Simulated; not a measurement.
# Pt4Hg2Br6, a composed functional: a self-consistent calculation at fixed positions

Program: an electronic-structure code (development build), plane waves with its own PAW datasets. The cell is a known structure type with other elements put in, then strained and with its atoms displaced. It was generated, and needn't be a real material.

## Input

Lengths are in Å, energies in eV and positions fractional. Keys for the starting density, mixing and convergence are left out.

```yaml
crystal:
  lattice:
    - [7.656118, 0.006334, 0.004304]
    - [0.006334, 7.625916, 0.013981]
    - [0.003102, 0.010076, 5.515372]
  atoms:
    - { symbol: Pt, position: [0.987319, 0.018423, 0.982248] }
    - { symbol: Pt, position: [0.474029, 0.985949, 0.006921] }
    - { symbol: Pt, position: [0.000841, 0.513136, 0.993545] }
    - { symbol: Pt, position: [0.462673, 0.489219, 0.976634] }
    - { symbol: Hg, position: [0.327431, 0.681856, 0.352482] }
    - { symbol: Hg, position: [0.650282, 0.345391, 0.65423] }
    - { symbol: Br, position: [0.818002, 0.18736, 0.255743] }
    - { symbol: Br, position: [0.832597, 0.639295, 0.263497] }
    - { symbol: Br, position: [0.365634, 0.212563, 0.256072] }
    - { symbol: Br, position: [0.175402, 0.823814, 0.731694] }
    - { symbol: Br, position: [0.657965, 0.830367, 0.730281] }
    - { symbol: Br, position: [0.180854, 0.366061, 0.763229] }
kpoints:
  mp_grid: { grid: [3, 3, 3], shift: [0.0, 0.0, 0.0] }
magnetization:
  spin_polarized: false
scf:
  occupations: { method: fermi_dirac }
  lower_state_search: "off"
hamiltonian:
  pseudopotentials: { kind: paw }
  xc: { exchange: slater, correlation: lyp }
basis:
  ecutwfc: 420
```

## Result

- Free energy: -91301.9584 eV per cell, -7608.4965 eV per atom (its zero depends on the PAW datasets)
- Energy extrapolated to zero smearing: -91301.7462 eV per cell
- Valence electrons: 154
- k-points at the start of the run: 14
- Spin: not polarised

Electrons near each atom are the smooth valence density's integral over a sphere (radii in Å: Pt 1.40, Hg 1.40, Br 1.40). The spheres may overlap, only waves up to 11 Å⁻¹ are summed, and the values aren't ionic charges.

| Atom | Electrons |
|---|---|
| Pt 1 | 16.74 |
| Pt 2 | 16.81 |
| Pt 3 | 17.19 |
| Pt 4 | 16.72 |
| Hg 5 | 18.46 |
| Hg 6 | 18.51 |
| Br 7 | 6.06 |
| Br 8 | 6.24 |
| Br 9 | 6.07 |
| Br 10 | 6.03 |
| Br 11 | 6.00 |
| Br 12 | 6.29 |

Long-wave Fourier components of the smooth valence density, as its integral over the cell times exp(-iG·r), in electrons:

| h k l | d, Å | Re | Im |
|---|---|---|---|
| 1 0 0 | 7.656 | -15.3 | -6.15 |
| 0 1 0 | 7.626 | -16.6 | 0.73 |
| 0 0 1 | 5.515 | 39.3 | 4.18 |
| 1 1 0 | 5.407 | 24.2 | 3.52 |
| 1 -1 0 | 5.399 | -13.9 | 0.49 |
| 1 0 1 | 4.478 | -2.06 | -4.76 |
| 0 1 1 | 4.477 | 21.2 | -5.14 |
| 1 0 -1 | 4.473 | 22.9 | -3.36 |
| 0 1 -1 | 4.461 | -4.44 | -0.16 |
| 1 1 1 | 3.868 | -19.0 | 5.05 |
| 1 -1 -1 | 3.861 | -4.63 | -2.51 |
| 1 1 -1 | 3.855 | -15.9 | -1.67 |
| 1 -1 1 | 3.854 | 20.0 | 10.6 |
| 2 0 0 | 3.828 | 25.3 | 10.6 |

This state isn't known to be the ground state.
